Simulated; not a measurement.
# Li4Se2, a composed functional: a self-consistent calculation at fixed positions

Program: an electronic-structure code (development build), plane waves with its own PAW datasets. The cell is a known structure type with other elements put in, at an estimated volume, with no exact symmetry. It was generated, and needn't be a real material.

## Input

Lengths are in Å, energies in eV and positions fractional. Keys for the starting density, mixing and convergence are left out.

```yaml
crystal:
  lattice:
    - [-5.90242652, 3.0050727, 2.92259343]
    - [2.95351885, 0.01465927, 2.91254535]
    - [2.92124356, 2.89819774, 0.04693557]
  atoms:
    - { symbol: Li, position: [0.131509, 0.332353, 0.437087] }
    - { symbol: Li, position: [0.639291, 0.956548, 0.870403] }
    - { symbol: Li, position: [0.374455, 0.089858, 0.156137] }
    - { symbol: Li, position: [0.85053, 0.572376, 0.698999] }
    - { symbol: Se, position: [0.013726, 0.031837, 0.97578] }
    - { symbol: Se, position: [0.495234, 0.427792, 0.559768] }
kpoints:
  mp_grid: { grid: [3, 5, 5], shift: [0.0, 0.0, 0.0] }
magnetization:
  spin_polarized: false
scf:
  occupations: { method: cold, width: 0.012 }
  lower_state_search: "off"
hamiltonian:
  pseudopotentials: { kind: paw }
  xc: { exchange: r2scan, correlation: pbe }
basis:
  ecutwfc: 500
```

## Result

- Free energy: -11783.9131 eV per cell, -1963.9855 eV per atom (its zero depends on the PAW datasets)
- Energy extrapolated to zero smearing: -11783.9131 eV per cell
- Valence electrons: 44
- k-points at the start of the run: 38
- Spin: not polarised

Electrons near each atom are the smooth valence density's integral over a sphere (radii in Å: Li 1.40, Se 1.40). The spheres may overlap, only waves up to 11 Å⁻¹ are summed, and the values aren't ionic charges.

| Atom | Electrons |
|---|---|
| Li 1 | 3.09 |
| Li 2 | 3.10 |
| Li 3 | 2.97 |
| Li 4 | 2.89 |
| Se 5 | 15.27 |
| Se 6 | 15.30 |

Long-wave Fourier components of the smooth valence density, as its integral over the cell times exp(-iG·r), in electrons:

| h k l | d, Å | Re | Im |
|---|---|---|---|
| 1 0 0 | 6.829 | -0.23 | -1.40 |
| 1 -1 -1 | 3.543 | -0.90 | -0.04 |
| 0 1 0 | 3.494 | 1.80 | -9.14 |
| 0 0 1 | 3.481 | 0.70 | 7.23 |
| 2 0 0 | 3.415 | 22.5 | -1.40 |
| 0 1 1 | 3.393 | 24.6 | 0.15 |
| 1 -1 0 | 3.370 | 21.5 | -3.74 |
| 1 0 -1 | 3.321 | 23.2 | 2.10 |
| 2 -1 -1 | 2.944 | 14.5 | -2.94 |
| 1 0 1 | 2.920 | 13.9 | -1.16 |
| 1 1 0 | 2.902 | 13.1 | 1.34 |
| 1 1 1 | 2.703 | -0.37 | -1.77 |
| 2 -1 0 | 2.701 | 1.91 | 3.62 |
| 2 0 -1 | 2.656 | 0.00 | -5.89 |

This state isn't known to be the ground state.
